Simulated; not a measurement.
# Cd6Te6, a composed functional: a self-consistent calculation at fixed positions

Program: an electronic-structure code (development build), plane waves with its own PAW datasets. The cell is a slab in vacuum. It was generated, and needn't be a real material.

## Input

Lengths are in Å, energies in eV and positions fractional. Keys for the starting density, mixing and convergence are left out.

```yaml
crystal:
  lattice:
    - [4.321538, 0.0, 0.0]
    - [-0.149574, 7.128866, 0.0]
    - [0.0, 0.0, 22.298858]
  atoms:
    - { symbol: Cd, position: [0.056832, 0.031909, 0.119681] }
    - { symbol: Cd, position: [0.525554, 0.982427, 0.293745] }
    - { symbol: Cd, position: [0.139603, 0.021507, 0.458429] }
    - { symbol: Cd, position: [0.505784, 0.488695, 0.054134] }
    - { symbol: Cd, position: [0.044933, 0.492092, 0.229015] }
    - { symbol: Cd, position: [0.620586, 0.485405, 0.403387] }
    - { symbol: Te, position: [0.037463, 0.397946, 0.10964] }
    - { symbol: Te, position: [0.571048, 0.354849, 0.271716] }
    - { symbol: Te, position: [0.057025, 0.386089, 0.468948] }
    - { symbol: Te, position: [0.529029, 0.874681, 0.05424] }
    - { symbol: Te, position: [0.03589, 0.865023, 0.235866] }
    - { symbol: Te, position: [0.567865, 0.850432, 0.402135] }
kpoints:
  mp_grid: { grid: [4, 3, 1], shift: [0.5, 0.0, 0.0] }
magnetization:
  spin_polarized: false
scf:
  occupations: { method: gaussian, width: 0.2013 }
  lower_state_search: "off"
hamiltonian:
  pseudopotentials: { kind: paw }
  xc: { exchange: { rpbe: 0.61, pbe: 0.39 }, correlation: lyp }
basis:
  ecutwfc: 420
```

## Result

- Free energy: -91426.2009 eV per cell, -7618.8501 eV per atom (its zero depends on the PAW datasets)
- Energy extrapolated to zero smearing: -91426.2009 eV per cell
- Valence electrons: 216
- k-points at the start of the run: 6
- Spin: not polarised

Electrons near each atom are the smooth valence density's integral over a sphere (radii in Å: Cd 1.40, Te 1.40). The spheres may overlap, only waves up to 11 Å⁻¹ are summed, and the values aren't ionic charges.

| Atom | Electrons |
|---|---|
| Cd 1 | 18.81 |
| Cd 2 | 18.98 |
| Cd 3 | 18.79 |
| Cd 4 | 18.89 |
| Cd 5 | 19.05 |
| Cd 6 | 18.88 |
| Te 7 | 14.40 |
| Te 8 | 14.37 |
| Te 9 | 14.26 |
| Te 10 | 14.17 |
| Te 11 | 14.33 |
| Te 12 | 14.34 |

Long-wave Fourier components of the smooth valence density, as its integral over the cell times exp(-iG·r), in electrons:

| h k l | d, Å | Re | Im |
|---|---|---|---|
| 0 0 1 | 22.299 | -7.06 | -134 |
| 0 0 2 | 11.149 | 8.96 | -1.64 |
| 0 0 3 | 7.433 | -9.59 | -51.2 |
| 0 1 0 | 7.129 | -3.41 | -4.75 |
| 0 1 1 | 6.790 | -8.42 | 5.07 |
| 0 1 -1 | 6.790 | -6.08 | 4.08 |
| 0 1 2 | 6.006 | -10.7 | 1.37 |
| 0 1 -2 | 6.006 | 3.30 | -7.33 |
| 0 0 4 | 5.575 | 18.4 | -2.28 |
| 0 1 3 | 5.145 | -2.71 | 18.6 |
| 0 1 -3 | 5.145 | -1.07 | 14.2 |
| 0 0 5 | 4.460 | -20.0 | -80.7 |
| 0 1 4 | 4.391 | -5.35 | -6.73 |
| 0 1 -4 | 4.391 | -5.87 | 4.05 |

This state isn't known to be the ground state.
